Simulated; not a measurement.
# Sn2ZnNa6, PBE: a self-consistent calculation at fixed positions

Program: an electronic-structure code (development build), plane waves with its own PAW datasets. The cell is strained, with displaced atoms. It was generated, and needn't be a real material.

## Input

Lengths are in Å, energies in eV and positions fractional. Keys for the starting density, mixing and convergence are left out.

```yaml
crystal:
  lattice:
    - [0.096521, 5.481704, 0.054723]
    - [5.071287, -2.651999, 0.047607]
    - [1.191606, -0.069158, -9.254407]
  atoms:
    - { symbol: Sn, position: [0.089469, 0.270019, 0.750838] }
    - { symbol: Sn, position: [0.835515, 0.700327, 0.247503] }
    - { symbol: Zn, position: [0.992689, 0.973757, 0.999378] }
    - { symbol: Na, position: [0.510602, 0.954573, 0.725808] }
    - { symbol: Na, position: [0.503106, 0.043214, 0.261414] }
    - { symbol: Na, position: [0.265896, 0.554661, 0.048943] }
    - { symbol: Na, position: [0.700069, 0.415474, 0.917314] }
    - { symbol: Na, position: [0.137872, 0.322503, 0.398104] }
    - { symbol: Na, position: [0.8287, 0.641412, 0.579757] }
kpoints:
  mp_grid: { grid: [4, 4, 2], shift: [0.0, 0.5, 0.0] }
magnetization:
  spin_polarized: false
scf:
  occupations: { method: fermi_dirac }
  lower_state_search: "off"
hamiltonian:
  pseudopotentials: { kind: paw }
  xc: pbe
basis:
  ecutwfc: 420
```

## Result

- Free energy: -24287.2492 eV per cell, -2698.5832 eV per atom (its zero depends on the PAW datasets)
- Energy extrapolated to zero smearing: -24287.2236 eV per cell
- Valence electrons: 94
- k-points at the start of the run: 16
- Spin: not polarised

Electrons near each atom are the smooth valence density's integral over a sphere (radii in Å: Sn 1.40, Zn 1.40, Na 1.40). The spheres may overlap, only waves up to 11 Å⁻¹ are summed, and the values aren't ionic charges.

| Atom | Electrons |
|---|---|
| Sn 1 | 12.28 |
| Sn 2 | 12.27 |
| Zn 3 | 11.16 |
| Na 4 | 8.28 |
| Na 5 | 8.25 |
| Na 6 | 8.27 |
| Na 7 | 8.29 |
| Na 8 | 8.22 |
| Na 9 | 8.23 |

Long-wave Fourier components of the smooth valence density, as its integral over the cell times exp(-iG·r), in electrons:

| h k l | d, Å | Re | Im |
|---|---|---|---|
| 0 0 1 | 9.270 | 11.1 | 0.63 |
| 0 1 0 | 5.085 | -2.15 | -0.94 |
| 1 0 0 | 4.899 | 15.7 | 5.40 |
| 1 -1 0 | 4.750 | 10.0 | 1.16 |
| 0 1 1 | 4.688 | 15.7 | 1.53 |
| 0 0 2 | 4.635 | -10.4 | 1.72 |
| 1 0 1 | 4.401 | 4.04 | -0.08 |
| 1 -1 -1 | 4.352 | 12.2 | 2.49 |
| 1 0 -1 | 4.266 | -0.03 | -3.18 |
| 0 1 -1 | 4.259 | -9.72 | 0.47 |
| 1 -1 1 | 4.113 | -4.92 | -3.12 |
| 0 1 2 | 3.637 | 4.45 | 1.59 |
| 1 -1 -2 | 3.439 | 13.4 | -3.61 |
| 1 0 2 | 3.432 | 12.6 | -2.45 |

This state isn't known to be the ground state.
